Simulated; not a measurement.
# Bi4Na12, r2SCAN: a self-consistent calculation at fixed positions

Program: an electronic-structure code (development build), plane waves with its own PAW datasets. The cell is a slab in vacuum. It was generated, and needn't be a real material.

## Input

Lengths are in Å, energies in eV and positions fractional. Keys for the starting density, mixing and convergence are left out.

```yaml
crystal:
  lattice:
    - [5.604697, 0.0, 0.0]
    - [-0.00372, 9.774932, 0.0]
    - [0.0, 0.0, 21.764382]
  atoms:
    - { symbol: Bi, position: [0.092109, 0.747831, 0.105893] }
    - { symbol: Bi, position: [0.595575, 0.726133, 0.327198] }
    - { symbol: Bi, position: [0.606668, 0.239143, 0.034181] }
    - { symbol: Bi, position: [0.100182, 0.235293, 0.255425] }
    - { symbol: Na, position: [0.587294, 0.7379, 0.17978] }
    - { symbol: Na, position: [0.094204, 0.73763, 0.402655] }
    - { symbol: Na, position: [0.589363, 0.24935, 0.179374] }
    - { symbol: Na, position: [0.094963, 0.228025, 0.404066] }
    - { symbol: Na, position: [0.076645, 0.409028, 0.105029] }
    - { symbol: Na, position: [0.57879, 0.399774, 0.328577] }
    - { symbol: Na, position: [0.585864, 0.910162, 0.035592] }
    - { symbol: Na, position: [0.100198, 0.905341, 0.252364] }
    - { symbol: Na, position: [0.107145, 0.090557, 0.104243] }
    - { symbol: Na, position: [0.604055, 0.078193, 0.329229] }
    - { symbol: Na, position: [0.582447, 0.582997, 0.034578] }
    - { symbol: Na, position: [0.100242, 0.566507, 0.253583] }
kpoints:
  mp_grid: { grid: [3, 2, 1], shift: [0.5, 0.5, 0.0] }
magnetization:
  spin_polarized: false
scf:
  occupations: { method: fermi_dirac }
  lower_state_search: "off"
hamiltonian:
  pseudopotentials: { kind: paw }
  xc: r2scan
basis:
  ecutwfc: 500
```

## Result

- Free energy: -67512.0738 eV per cell, -4219.5046 eV per atom (its zero depends on the PAW datasets)
- Energy extrapolated to zero smearing: -67511.9853 eV per cell
- Valence electrons: 168
- k-points at the start of the run: 3
- Spin: not polarised

Electrons near each atom are the smooth valence density's integral over a sphere (radii in Å: Bi 1.40, Na 1.40). The spheres may overlap, only waves up to 11 Å⁻¹ are summed, and the values aren't ionic charges.

| Atom | Electrons |
|---|---|
| Bi 1 | 12.88 |
| Bi 2 | 12.88 |
| Bi 3 | 12.83 |
| Bi 4 | 12.90 |
| Na 5 | 8.24 |
| Na 6 | 8.17 |
| Na 7 | 8.25 |
| Na 8 | 8.18 |
| Na 9 | 8.20 |
| Na 10 | 8.21 |
| Na 11 | 8.18 |
| Na 12 | 8.20 |
| Na 13 | 8.20 |
| Na 14 | 8.19 |
| Na 15 | 8.17 |
| Na 16 | 8.20 |

Long-wave Fourier components of the smooth valence density, as its integral over the cell times exp(-iG·r), in electrons:

| h k l | d, Å | Re | Im |
|---|---|---|---|
| 0 0 1 | 21.764 | 34.6 | -115 |
| 0 0 2 | 10.882 | -17.8 | -13.3 |
| 0 1 0 | 9.775 | -0.43 | -1.31 |
| 0 1 1 | 8.917 | 1.45 | -2.45 |
| 0 1 -1 | 8.917 | -0.17 | -4.38 |
| 0 1 2 | 7.272 | 0.92 | -1.60 |
| 0 1 -2 | 7.272 | 2.17 | -0.67 |
| 0 0 3 | 7.255 | 32.2 | -25.1 |
| 0 1 3 | 5.826 | 5.14 | -2.87 |
| 0 1 -3 | 5.826 | -5.33 | -1.34 |
| 1 0 0 | 5.605 | -0.86 | -1.23 |
| 0 0 4 | 5.441 | -4.93 | -38.3 |
| 1 0 1 | 5.428 | -16.2 | 0.10 |
| 1 0 -1 | 5.428 | -3.48 | 13.5 |

This state isn't known to be the ground state.
